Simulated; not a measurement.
# Si2ONa2Pb2, RPBE: a self-consistent calculation at fixed positions

Program: an electronic-structure code (development build), plane waves with its own PAW datasets. The cell is a known structure type with other elements put in, then strained and with its atoms displaced. It was generated, and needn't be a real material.

## Input

Lengths are in Å, energies in eV and positions fractional. Keys for the starting density, mixing and convergence are left out.

```yaml
crystal:
  lattice:
    - [2.554484, 4.33218, 0.017543]
    - [-2.804252, 4.476384, -0.129443]
    - [0.198156, -0.087097, 7.086864]
  atoms:
    - { symbol: Si, position: [0.994471, 0.011602, 0.268785] }
    - { symbol: Si, position: [0.990346, 0.005197, 0.72472] }
    - { symbol: O, position: [0.012993, 0.994317, 0.499473] }
    - { symbol: Na, position: [0.333958, 0.3311, 0.496042] }
    - { symbol: Na, position: [0.662191, 0.672527, 0.494807] }
    - { symbol: Pb, position: [0.33234, 0.332255, 0.001356] }
    - { symbol: Pb, position: [0.683784, 0.658914, 0.001605] }
kpoints:
  mp_grid: { grid: [4, 4, 3], shift: [0.0, 0.5, 0.0] }
magnetization:
  spin_polarized: false
scf:
  occupations: { method: fermi_dirac, width: 0.0851 }
  lower_state_search: "off"
hamiltonian:
  pseudopotentials: { kind: paw }
  xc: rpbe
basis:
  ecutwfc: 420
```

## Result

- Free energy: -28666.0652 eV per cell, -4095.1522 eV per atom (its zero depends on the PAW datasets)
- Energy extrapolated to zero smearing: -28666.0356 eV per cell
- Valence electrons: 60
- k-points at the start of the run: 24
- Spin: not polarised

Electrons near each atom are the smooth valence density's integral over a sphere (radii in Å: Si 1.40, O 0.95, Na 1.40, Pb 1.40). The spheres may overlap, only waves up to 11 Å⁻¹ are summed, and the values aren't ionic charges.

| Atom | Electrons |
|---|---|
| Si 1 | 3.86 |
| Si 2 | 4.06 |
| O 3 | 5.96 |
| Na 4 | 8.24 |
| Na 5 | 8.24 |
| Pb 6 | 12.00 |
| Pb 7 | 12.00 |

Long-wave Fourier components of the smooth valence density, as its integral over the cell times exp(-iG·r), in electrons:

| h k l | d, Å | Re | Im |
|---|---|---|---|
| 0 0 1 | 7.077 | 1.57 | -0.74 |
| 0 1 0 | 4.683 | -8.22 | -0.28 |
| 1 0 0 | 4.463 | -7.32 | 0.17 |
| 1 1 0 | 4.399 | -8.86 | -0.02 |
| 0 1 -1 | 4.017 | -8.39 | -0.77 |
| 1 0 1 | 3.834 | -6.29 | 1.14 |
| 0 1 1 | 3.802 | -8.07 | -0.21 |
| 1 1 -1 | 3.775 | -7.62 | 0.18 |
| 1 0 -1 | 3.719 | -6.15 | 0.60 |
| 1 1 1 | 3.698 | -7.82 | 0.72 |
| 0 0 2 | 3.539 | 32.8 | 0.40 |
| 0 1 -2 | 2.908 | -11.1 | 0.40 |
| 1 0 2 | 2.820 | -10.3 | -0.53 |
| 1 1 -2 | 2.788 | -11.2 | 0.24 |

This state isn't known to be the ground state.
